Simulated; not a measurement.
# Ca2In4P3, a composed functional: a self-consistent calculation at fixed positions

Program: an electronic-structure code (development build), plane waves with its own PAW datasets. The cell is a crystal's, with a point defect. It was generated, and needn't be a real material.

## Input

Lengths are in Å, energies in eV and positions fractional. Keys for the starting density, mixing and convergence are left out.

```yaml
crystal:
  lattice:
    - [2.015074, 3.363949, 0.113013]
    - [-1.990889, 3.349986, 0.020995]
    - [0.398271, 0.33487, 16.497062]
  atoms:
    - { symbol: Ca, position: [0.990516, 0.009623, 0.500244] }
    - { symbol: Ca, position: [0.998987, 0.009803, 0.005154] }
    - { symbol: In, position: [0.655722, 0.667348, 0.327881] }
    - { symbol: In, position: [0.328609, 0.348522, 0.830168] }
    - { symbol: In, position: [0.662444, 0.678497, 0.173966] }
    - { symbol: In, position: [0.330793, 0.315457, 0.673081] }
    - { symbol: P, position: [0.362079, 0.311735, 0.392444] }
    - { symbol: P, position: [0.659313, 0.660468, 0.893488] }
    - { symbol: P, position: [0.674227, 0.660068, 0.607183] }
kpoints:
  mp_grid: { grid: [3, 3, 1], shift: [0, 0, 0] }
magnetization:
  spin_polarized: false
scf:
  occupations: { method: fermi_dirac, width: 0.0195 }
hamiltonian:
  pseudopotentials: { kind: paw }
  xc:
    exchange: pbe
    correlation: pbe
    exx: { coeff: 0.183, omega: 0.121 }
total_charge: -1
basis:
  ecutwfc: 420
```

## Result

The hybrid ran on the mesh above. Its free energy and density were then corrected to a 5×5×2 mesh, by adding the change that a PBE run showed between the two meshes.

- Free energy: -28299.9981 eV per cell, -3144.4442 eV per atom (its zero depends on the PAW datasets)
- Valence electrons: 88
- k-points at the start of the run: 5
- Spin: not polarised

Electrons near each atom are the smooth valence density's integral over a sphere (radii in Å: Ca 1.40, In 1.40, P 1.39). The spheres may overlap, only waves up to 11 Å⁻¹ are summed, and the values aren't ionic charges.

| Atom | Electrons |
|---|---|
| Ca 1 | 8.57 |
| Ca 2 | 8.43 |
| In 3 | 11.78 |
| In 4 | 11.75 |
| In 5 | 11.48 |
| In 6 | 11.73 |
| P 7 | 4.82 |
| P 8 | 4.78 |
| P 9 | 4.78 |

Long-wave Fourier components of the smooth valence density, as its integral over the cell times exp(-iG·r), in electrons:

| h k l | d, Å | Re | Im |
|---|---|---|---|
| 0 0 1 | 16.474 | -3.66 | 2.52 |
| 0 0 2 | 8.237 | -5.75 | 4.00 |
| 0 0 3 | 5.491 | 1.42 | 3.23 |
| 0 0 4 | 4.118 | -8.25 | 0.85 |
| 1 0 0 | 3.446 | -8.82 | 2.16 |
| 0 1 0 | 3.429 | -7.29 | 1.39 |
| 1 0 1 | 3.415 | 23.0 | 1.12 |
| 0 1 -1 | 3.370 | -21.7 | 3.59 |
| 1 1 0 | 3.355 | -7.97 | -2.78 |
| 0 1 1 | 3.344 | 21.9 | 0.56 |
| 1 0 -1 | 3.333 | -20.3 | 0.62 |
| 1 1 1 | 3.313 | -20.0 | -2.53 |
| 0 0 5 | 3.295 | 1.51 | -1.83 |
| 1 1 -1 | 3.262 | 22.1 | 0.05 |

This state isn't known to be the ground state.
